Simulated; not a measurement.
# RbNa, PBE: a self-consistent calculation at fixed positions

Program: an electronic-structure code (development build), plane waves with its own PAW datasets. The cell is a known structure type with other elements put in, then strained and with its atoms displaced. It was generated, and needn't be a real material.

## Input

Lengths are in Å, energies in eV and positions fractional. Keys for the starting density, mixing and convergence are left out.

```yaml
crystal:
  lattice:
    - [0.027815, 3.120892, 3.122565]
    - [3.273632, -0.008635, 3.159014]
    - [3.330176, 3.213886, -0.065178]
  atoms:
    - { symbol: Rb, position: [0.963856, 0.053458, 0.028396] }
    - { symbol: Na, position: [0.435501, 0.530941, 0.559824] }
kpoints:
  mp_grid: { grid: [5, 5, 5], shift: [0.0, 0.0, 0.5] }
magnetization:
  spin_polarized: false
scf:
  occupations: { method: fermi_dirac, width: 0.1323 }
  lower_state_search: "off"
hamiltonian:
  pseudopotentials: { kind: paw }
  xc: pbe
basis:
  ecutwfc: 420
```

## Result

- Free energy: -4752.3122 eV per cell, -2376.1561 eV per atom (its zero depends on the PAW datasets)
- Energy extrapolated to zero smearing: -4752.2756 eV per cell
- Valence electrons: 18
- k-points at the start of the run: 63
- Spin: not polarised

Electrons near each atom are the smooth valence density's integral over a sphere (radii in Å: Rb 1.40, Na 1.40). The spheres may overlap, only waves up to 11 Å⁻¹ are summed, and the values aren't ionic charges.

| Atom | Electrons |
|---|---|
| Rb 1 | 7.52 |
| Na 2 | 8.36 |

Long-wave Fourier components of the smooth valence density, as its integral over the cell times exp(-iG·r), in electrons:

| h k l | d, Å | Re | Im |
|---|---|---|---|
| 0 0 1 | 3.789 | -1.54 | 1.70 |
| 0 1 0 | 3.703 | -2.13 | -0.31 |
| 1 1 1 | 3.686 | -2.10 | -0.28 |
| 1 0 0 | 3.644 | -1.56 | -1.64 |
| 0 1 1 | 3.287 | 9.74 | -5.94 |
| 1 1 0 | 3.172 | 11.0 | 0.92 |
| 1 0 1 | 3.170 | 11.1 | 0.41 |
| 1 1 2 | 2.312 | 7.43 | -4.22 |
| 1 0 -1 | 2.292 | 6.56 | 5.14 |
| 0 1 -1 | 2.279 | 8.28 | 0.63 |
| 1 2 1 | 2.273 | 7.53 | -3.56 |
| 1 -1 0 | 2.253 | 6.91 | 4.61 |
| 2 1 1 | 2.207 | 7.94 | 1.20 |
| 0 1 2 | 1.994 | -1.68 | 3.13 |

This state isn't known to be the ground state.
